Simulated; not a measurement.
# Bi2Mn2O6, r2SCAN: a self-consistent calculation at fixed positions

Program: an electronic-structure code (development build), plane waves with its own PAW datasets. The cell is a known structure type with other elements put in, at an estimated volume. It was generated, and needn't be a real material.

## Input

Lengths are in Å, energies in eV and positions fractional. Keys for the starting density, mixing and convergence are left out.

```yaml
crystal:
  lattice:
    - [5.67317341, 0.0, 0.0]
    - [-2.8365862, 4.91311955, 0.0]
    - [-2.8365862, 1.63770618, 4.70507712]
  atoms:
    - { symbol: Bi, position: [0.0, 0.0, 0.0] }
    - { symbol: Bi, position: [0.5, 0.5, 0.5] }
    - { symbol: Mn, position: [0.22067, 0.77933, 0.66201] }
    - { symbol: Mn, position: [0.72067, 0.27933, 0.16201] }
    - { symbol: O, position: [0.40026, 0.06504, 0.85768] }
    - { symbol: O, position: [0.93496, 0.47754, 0.85768] }
    - { symbol: O, position: [0.52246, 0.59974, 0.85768] }
    - { symbol: O, position: [0.43496, 0.09974, 0.35768] }
    - { symbol: O, position: [0.02246, 0.56504, 0.35768] }
    - { symbol: O, position: [0.90026, 0.97754, 0.35768] }
kpoints:
  mp_grid: { grid: [4, 4, 4], shift: [0.0, 0.0, 0.0] }
magnetization:
  spin_polarized: false
scf:
  occupations: { method: fermi_dirac, width: 0.0443 }
  lower_state_search: "off"
hamiltonian:
  pseudopotentials: { kind: paw }
  xc: r2scan
basis:
  ecutwfc: 500
```

## Result

- Free energy: -36037.3140 eV per cell, -3603.7314 eV per atom (its zero depends on the PAW datasets)
- Energy extrapolated to zero smearing: -36037.2564 eV per cell
- Valence electrons: 96
- k-points at the start of the run: 13
- Spin: not polarised

Electrons near each atom are the smooth valence density's integral over a sphere (radii in Å: Bi 1.40, Mn 1.40, O 0.95). The spheres may overlap, only waves up to 11 Å⁻¹ are summed, and the values aren't ionic charges.

| Atom | Electrons |
|---|---|
| Bi 1 | 12.54 |
| Bi 2 | 12.54 |
| Mn 3 | 14.77 |
| Mn 4 | 14.77 |
| O 5 | 5.64 |
| O 6 | 5.64 |
| O 7 | 5.64 |
| O 8 | 5.64 |
| O 9 | 5.64 |
| O 10 | 5.64 |

Long-wave Fourier components of the smooth valence density, as the integral over the cell of the density times exp(-iG·r), in electrons:

| h k l | d, Å | Re | Im |
|---|---|---|---|
| 0 1 1 | 4.032 | -8.27 | -15.3 |
| 1 0 -1 | 4.032 | -8.27 | 15.3 |
| 1 -1 0 | 4.032 | -8.27 | -15.3 |
| 0 1 -1 | 2.866 | 25.2 | -7.26 |
| 1 0 1 | 2.866 | 25.2 | 7.26 |
| 1 -1 -2 | 2.866 | 25.2 | -7.26 |
| 1 1 0 | 2.837 | 25.0 | 0.00 |
| 1 -2 -1 | 2.837 | 25.0 | 0.00 |
| 2 -1 -1 | 2.837 | 25.0 | 0.00 |
| 1 1 1 | 2.429 | 8.54 | -6.78 |
| 1 1 -1 | 2.429 | -8.54 | -6.78 |
| 1 -2 0 | 2.429 | 8.54 | -6.78 |
| 1 -2 -2 | 2.429 | -8.54 | -6.78 |
| 2 -1 0 | 2.429 | -8.54 | 6.78 |

This state isn't known to be the ground state. Spin polarisation was switched off, and a magnetic state may lie much lower.
